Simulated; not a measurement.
# CsO, PBE: a self-consistent calculation at fixed positions

Program: an electronic-structure code (development build), plane waves with its own PAW datasets. The system is an isolated atom, molecule or cluster in a periodic box.

## Input

Lengths are in Å, energies in eV and positions fractional. Keys for the starting density, mixing and convergence are left out.

```yaml
crystal:
  lattice:
    - [9.157772, 0.0, 0.0]
    - [0.0, 9.723287, 0.0]
    - [0.0, 0.0, 9.320955]
  atoms:
    - { symbol: Cs, position: [0.892692, 0.998652, 0.872449] }
    - { symbol: O, position: [0.916114, 0.127202, 0.1361] }
kpoints:
  mp_grid: { grid: [1, 1, 1], shift: [0.0, 0.0, 0.0] }
magnetization:
  spin_polarized: false
scf:
  occupations: { method: fermi_dirac }
  lower_state_search: "off"
hamiltonian:
  pseudopotentials: { kind: paw }
  xc: pbe
basis:
  ecutwfc: 420
```

## Result

- Free energy: -6234.9010 eV per cell, -3117.4505 eV per atom (its zero depends on the PAW datasets)
- Energy extrapolated to zero smearing: -6234.7663 eV per cell
- Valence electrons: 15
- k-points at the start of the run: 1
- Spin: not polarised

Electrons near each atom are the smooth valence density's integral over a sphere (radii in Å: Cs 1.40, O 0.95). The spheres may overlap, only waves up to 11 Å⁻¹ are summed, and the values aren't ionic charges.

| Atom | Electrons |
|---|---|
| Cs 1 | 6.68 |
| O 2 | 5.29 |

Long-wave Fourier components of the smooth valence density, as its integral over the cell times exp(-iG·r), in electrons:

| h k l | d, Å | Re | Im |
|---|---|---|---|
| 0 1 0 | 9.723 | 12.0 | -4.54 |
| 0 0 1 | 9.321 | 9.35 | 0.49 |
| 1 0 0 | 9.158 | 11.3 | 7.86 |
| 0 1 1 | 6.729 | 4.08 | -1.24 |
| 0 1 -1 | 6.729 | 10.9 | -4.50 |
| 1 1 0 | 6.667 | 11.1 | 2.64 |
| 1 -1 0 | 6.667 | 6.81 | 10.1 |
| 1 0 1 | 6.532 | 6.38 | 4.68 |
| 1 0 -1 | 6.532 | 7.77 | 5.11 |
| 1 1 1 | 5.422 | 2.98 | 0.74 |
| 1 1 -1 | 5.422 | 10.9 | 2.48 |
| 1 -1 1 | 5.422 | 5.81 | 8.73 |
| 1 -1 -1 | 5.422 | 2.65 | 3.92 |
| 0 2 0 | 4.862 | 5.52 | -5.50 |

This state isn't known to be the ground state.
